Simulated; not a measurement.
# Ba2F2Zn2As2, a composed functional: a self-consistent calculation at fixed positions

Program: an electronic-structure code (development build), plane waves with its own PAW datasets. The cell is a known structure type with other elements put in, then strained and with its atoms displaced. It was generated, and needn't be a real material.

## Input

Lengths are in Å, energies in eV and positions fractional. Keys for the starting density, mixing and convergence are left out.

```yaml
crystal:
  lattice:
    - [4.300141, 0.12639, 0.00809]
    - [0.12639, 4.339198, -0.011323]
    - [0.017825, -0.024948, 9.574315]
  atoms:
    - { symbol: Ba, position: [0.759896, 0.752844, 0.340339] }
    - { symbol: Ba, position: [0.25808, 0.244613, 0.646237] }
    - { symbol: F, position: [0.223896, 0.772039, 0.512774] }
    - { symbol: F, position: [0.724229, 0.230411, 0.504921] }
    - { symbol: Zn, position: [0.269147, 0.744876, 0.00148] }
    - { symbol: Zn, position: [0.748759, 0.257401, 0.006205] }
    - { symbol: As, position: [0.272479, 0.241169, 0.168017] }
    - { symbol: As, position: [0.770058, 0.77553, 0.831605] }
kpoints:
  mp_grid: { grid: [3, 3, 1], shift: [0, 0, 0] }
magnetization:
  spin_polarized: false
scf:
  occupations: { method: gaussian, width: 0.1298 }
hamiltonian:
  pseudopotentials: { kind: paw }
  xc:
    exchange: hjs_pbesol
    correlation: pbesol
    exx: { coeff: 0.305, omega: 0.198 }
total_charge: -2
basis:
  ecutwfc: 420
```

## Result

The hybrid ran on the mesh above. Its free energy and density were then corrected to a 4×4×2 mesh, by adding the change that a PBEsol run showed between the two meshes.

- Free energy: -29635.8109 eV per cell, -3704.4764 eV per atom (its zero depends on the PAW datasets)
- Valence electrons: 90
- k-points at the start of the run: 5
- Spin: not polarised

Electrons near each atom are the smooth valence density's integral over a sphere (radii in Å: Ba 1.40, F 0.96, Zn 1.40, As 1.40). The spheres may overlap, only waves up to 11 Å⁻¹ are summed, and the values aren't ionic charges.

| Atom | Electrons |
|---|---|
| Ba 1 | 7.47 |
| Ba 2 | 7.50 |
| F 3 | 6.79 |
| F 4 | 6.79 |
| Zn 5 | 11.27 |
| Zn 6 | 11.28 |
| As 7 | 14.20 |
| As 8 | 14.16 |

Long-wave Fourier components of the smooth valence density, as its integral over the cell times exp(-iG·r), in electrons:

| h k l | d, Å | Re | Im |
|---|---|---|---|
| 0 0 1 | 9.574 | 13.5 | -0.22 |
| 0 0 2 | 4.787 | 15.6 | -2.81 |
| 0 1 0 | 4.334 | 3.82 | -0.16 |
| 1 0 0 | 4.295 | -1.36 | 0.07 |
| 0 1 -1 | 3.956 | 11.3 | -0.94 |
| 0 1 1 | 3.940 | -13.9 | 1.58 |
| 1 0 1 | 3.924 | -12.8 | 2.73 |
| 1 0 -1 | 3.913 | 10.1 | -1.93 |
| 0 1 -2 | 3.221 | 24.6 | -1.39 |
| 0 1 2 | 3.204 | -25.5 | 0.10 |
| 1 0 2 | 3.203 | -26.1 | 2.17 |
| 0 0 3 | 3.191 | -7.52 | 1.47 |
| 1 0 -2 | 3.190 | 23.8 | -3.28 |
| 1 1 0 | 3.144 | 0.65 | 4.84 |

This state isn't known to be the ground state.
